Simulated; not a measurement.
# MnAs, r2SCAN: a self-consistent calculation at fixed positions

Program: an electronic-structure code (development build), plane waves with its own PAW datasets. The cell is a known structure type with other elements put in, at an estimated volume. It was generated, and needn't be a real material.

## Input

Lengths are in Å, energies in eV and positions fractional. Keys for the starting density, mixing and convergence are left out.

```yaml
crystal:
  lattice:
    - [0.0, 2.79867933, 2.79867933]
    - [2.79867933, 0.0, 2.79867933]
    - [2.79867933, 2.79867933, 0.0]
  atoms:
    - { symbol: Mn, position: [0.0, 0.0, 0.0], spin: 4.0 }
    - { symbol: As, position: [0.25, 0.25, 0.25] }
kpoints:
  mp_grid: { grid: [6, 6, 6], shift: [0.0, 0.0, 0.0] }
magnetization:
  spin_polarized: true
scf:
  occupations: { method: fermi_dirac }
hamiltonian:
  pseudopotentials: { kind: paw }
  xc: r2scan
basis:
  ecutwfc: 500
```

## Result

- Free energy: -8768.8785 eV per cell, -4384.4393 eV per atom (its zero depends on the PAW datasets)
- Energy extrapolated to zero smearing: -8768.8672 eV per cell
- Valence electrons: 30
- k-points at the start of the run: 16
- Spin: collinear
- Total spin moment of the cell: about 4.0 μB

Electrons near each atom are the smooth valence density's integral over a sphere (radii in Å: Mn 1.40, As 1.40). The spheres may overlap, only waves up to 11 Å⁻¹ are summed, and the values aren't ionic charges. The spin moments are the program's own, from other spheres that don't overlap.

| Atom | Electrons | Spin moment, μB |
|---|---|---|
| Mn 1 | 14.28 | 3.83 |
| As 2 | 14.33 | -0.19 |

Long-wave Fourier components of the smooth valence density, as its integral over the cell times exp(-iG·r), in electrons:

| h k l | d, Å | Re | Im |
|---|---|---|---|
| 0 0 1 | 3.232 | 10.7 | -10.6 |
| 0 1 0 | 3.232 | 10.7 | -10.6 |
| 1 0 0 | 3.232 | 10.7 | -10.6 |
| 1 1 1 | 3.232 | 10.7 | 10.6 |
| 0 1 1 | 2.799 | 0.27 | 0.00 |
| 1 0 1 | 2.799 | 0.27 | 0.00 |
| 1 1 0 | 2.799 | 0.27 | 0.00 |
| 0 1 -1 | 1.979 | 14.5 | 0.00 |
| 1 0 -1 | 1.979 | 14.5 | 0.00 |
| 1 1 2 | 1.979 | 14.5 | 0.00 |
| 1 2 1 | 1.979 | 14.5 | 0.00 |
| 1 -1 0 | 1.979 | 14.5 | 0.00 |
| 2 1 1 | 1.979 | 14.5 | 0.00 |
| 1 1 -1 | 1.688 | 6.18 | -5.84 |

This state isn't known to be the ground state.
